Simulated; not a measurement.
# Ga4N6, r2SCAN with spin-orbit coupling: a self-consistent calculation at fixed positions

Program: an electronic-structure code (development build), plane waves with its own PAW datasets. The cell is a known structure type with other elements put in, at an estimated volume. It was generated, and needn't be a real material.

## Input

Lengths are in Å, energies in eV and positions fractional. Keys for the starting density, mixing and convergence are left out.

```yaml
crystal:
  lattice:
    - [0.0, 5.438912, 0.0]
    - [4.723221, -2.719456, 0.0]
    - [3.090629, 0.0, -5.109277]
  atoms:
    - { symbol: Ga, position: [0.44447, 0.08426, 0.87488] }
    - { symbol: Ga, position: [0.63979, 0.08426, 0.37488] }
    - { symbol: Ga, position: [0.13232, 0.40052, 0.88441] }
    - { symbol: Ga, position: [0.2682, 0.40052, 0.38441] }
    - { symbol: "N", position: [0.0811, 0.99, 0.0162] }
    - { symbol: "N", position: [0.9089, 0.99, 0.5162] }
    - { symbol: "N", position: [0.2453, 0.6756, 0.5001] }
    - { symbol: "N", position: [0.4303, 0.6756, 0.0001] }
    - { symbol: "N", position: [0.7581, 0.3482, 0.9916] }
    - { symbol: "N", position: [0.5901, 0.3482, 0.4916] }
kpoints:
  mp_grid: { grid: [4, 5, 4], shift: [0.5, 0.5, 0.0] }
magnetization:
  noncollinear: true
  spin_orbit: true
scf:
  occupations: { method: cold, width: 0.0436 }
hamiltonian:
  pseudopotentials: { kind: paw_fr }
  xc: r2scan
total_charge: -2
basis:
  ecutwfc: 500
```

## Result

- Free energy: -17438.2406 eV per cell, -1743.8241 eV per atom (its zero depends on the PAW datasets)
- Energy extrapolated to zero smearing: -17438.2407 eV per cell
- Valence electrons: 84
- k-points at the start of the run: 40
- Spin: spinor wavefunctions, with every site's spin moment under 0.01 μB

Electrons near each atom are the smooth valence density's integral over a sphere (radii in Å: Ga 1.40, N 1.02). The spheres may overlap, only waves up to 11 Å⁻¹ are summed, and the values aren't ionic charges.

| Atom | Electrons |
|---|---|
| Ga 1 | 13.12 |
| Ga 2 | 13.12 |
| Ga 3 | 13.10 |
| Ga 4 | 13.10 |
| N 5 | 4.76 |
| N 6 | 4.76 |
| N 7 | 4.86 |
| N 8 | 4.86 |
| N 9 | 4.85 |
| N 10 | 4.85 |

Long-wave Fourier components of the smooth valence density, as its integral over the cell times exp(-iG·r), in electrons:

| h k l | d, Å | Re | Im |
|---|---|---|---|
| 1 0 0 | 4.512 | -10.7 | -13.1 |
| 1 -1 0 | 4.512 | -10.7 | 13.1 |
| 0 1 0 | 4.041 | 0.69 | -21.1 |
| 1 0 1 | 4.005 | 9.59 | -2.63 |
| 1 -1 -1 | 4.005 | -9.59 | -2.63 |
| 1 0 -1 | 2.982 | -1.82 | -8.17 |
| 1 -1 1 | 2.982 | 1.82 | -8.16 |
| 0 1 2 | 2.959 | 18.0 | -0.97 |
| 1 1 1 | 2.725 | 0.00 | -26.9 |
| 1 -2 -1 | 2.725 | 0.01 | -26.9 |
| 2 -1 0 | 2.720 | 25.7 | 0.00 |
| 1 0 2 | 2.563 | 10.8 | -11.0 |
| 1 -1 -2 | 2.563 | 10.8 | 11.0 |
| 0 0 2 | 2.555 | 19.6 | 32.3 |

A later search on this cell and these settings reached a lower state, so the state above isn't the ground state.
